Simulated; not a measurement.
# ReO6Sr2Zn, r2SCAN +U: a self-consistent calculation at fixed positions

Program: an electronic-structure code (development build), plane waves with its own PAW datasets. The cell is a slab in vacuum. It was generated, and needn't be a real material.

## Input

Lengths are in Å, energies in eV and positions fractional. Keys for the starting density, mixing and convergence are left out.

```yaml
crystal:
  lattice:
    - [5.503465, 0.0, 0.0]
    - [2.728886, 4.796078, 0.0]
    - [0.0, 0.0, 14.715669]
  atoms:
    - { symbol: Re, position: [0.678029, 0.607486, 0.126989] }
    - { symbol: O, position: [0.765926, 0.332994, 0.046329] }
    - { symbol: O, position: [0.437385, 0.98704, 0.181098] }
    - { symbol: O, position: [0.225877, 0.805098, 0.054188] }
    - { symbol: O, position: [0.547054, 0.425549, 0.212583] }
    - { symbol: O, position: [0.971679, 0.511945, 0.184494] }
    - { symbol: O, position: [0.668703, 0.84941, 0.041798] }
    - { symbol: Sr, position: [0.322888, 0.304261, 0.04309] }
    - { symbol: Sr, position: [0.930522, 0.028852, 0.193328] }
    - { symbol: Zn, position: [0.279399, 0.32643, 0.273508] }
kpoints:
  mp_grid: { grid: [4, 4, 1], shift: [0.5, 0.0, 0.0] }
magnetization:
  spin_polarized: true
scf:
  occupations: { method: fermi_dirac }
hamiltonian:
  pseudopotentials: { kind: paw }
  xc: r2scan
  hubbard: { projectors: atomic, sites: [{ species: Re, l: d, u_eff: 3.43 }] }
basis:
  ecutwfc: 500
```

## Result

- Free energy: -24725.3530 eV per cell, -2472.5353 eV per atom (its zero depends on the PAW datasets)
- Energy extrapolated to zero smearing: -24725.3401 eV per cell
- Valence electrons: 83
- k-points at the start of the run: 8
- Spin: collinear
- Total spin moment of the cell: about 1.0 μB

Electrons near each atom are the smooth valence density's integral over a sphere (radii in Å: Re 1.40, O 0.95, Sr 1.40, Zn 1.40). The spheres may overlap, only waves up to 11 Å⁻¹ are summed, and the values aren't ionic charges. The spin moments are the program's own, from other spheres that don't overlap.

| Atom | Electrons | Spin moment, μB |
|---|---|---|
| Re 1 | 15.37 | 0.00 |
| O 2 | 5.74 | 0.01 |
| O 3 | 5.71 | 0.04 |
| O 4 | 5.54 | 0.11 |
| O 5 | 5.78 | 0.02 |
| O 6 | 5.99 | 0.02 |
| O 7 | 5.73 | 0.05 |
| Sr 8 | 8.08 | 0.00 |
| Sr 9 | 8.19 | 0.00 |
| Zn 10 | 11.35 | 0.07 |

Eigenvalues of the Hubbard occupation matrices (spin up; spin down):

- Re 1 5d: 0.63 0.64 0.66 0.69 0.70; 0.63 0.64 0.66 0.69 0.70

Long-wave Fourier components of the smooth valence density, as its integral over the cell times exp(-iG·r), in electrons:

| h k l | d, Å | Re | Im |
|---|---|---|---|
| 0 0 1 | 14.716 | 44.3 | -55.4 |
| 0 0 2 | 7.358 | -8.39 | -40.9 |
| 0 0 3 | 4.905 | -8.92 | -5.78 |
| 0 1 0 | 4.796 | -11.3 | -6.26 |
| 1 0 0 | 4.783 | -9.87 | 1.88 |
| 1 1 0 | 4.764 | -8.81 | -3.84 |
| 0 1 1 | 4.560 | -10.6 | 13.3 |
| 0 1 -1 | 4.560 | 3.16 | -4.90 |
| 1 0 1 | 4.549 | -6.45 | 13.4 |
| 1 0 -1 | 4.549 | -5.88 | 2.46 |
| 1 1 1 | 4.532 | -2.94 | -0.47 |
| 1 1 -1 | 4.532 | 0.32 | -14.7 |
| 0 1 2 | 4.018 | 11.6 | 13.6 |
| 0 1 -2 | 4.018 | -3.12 | 5.01 |

This state isn't known to be the ground state.
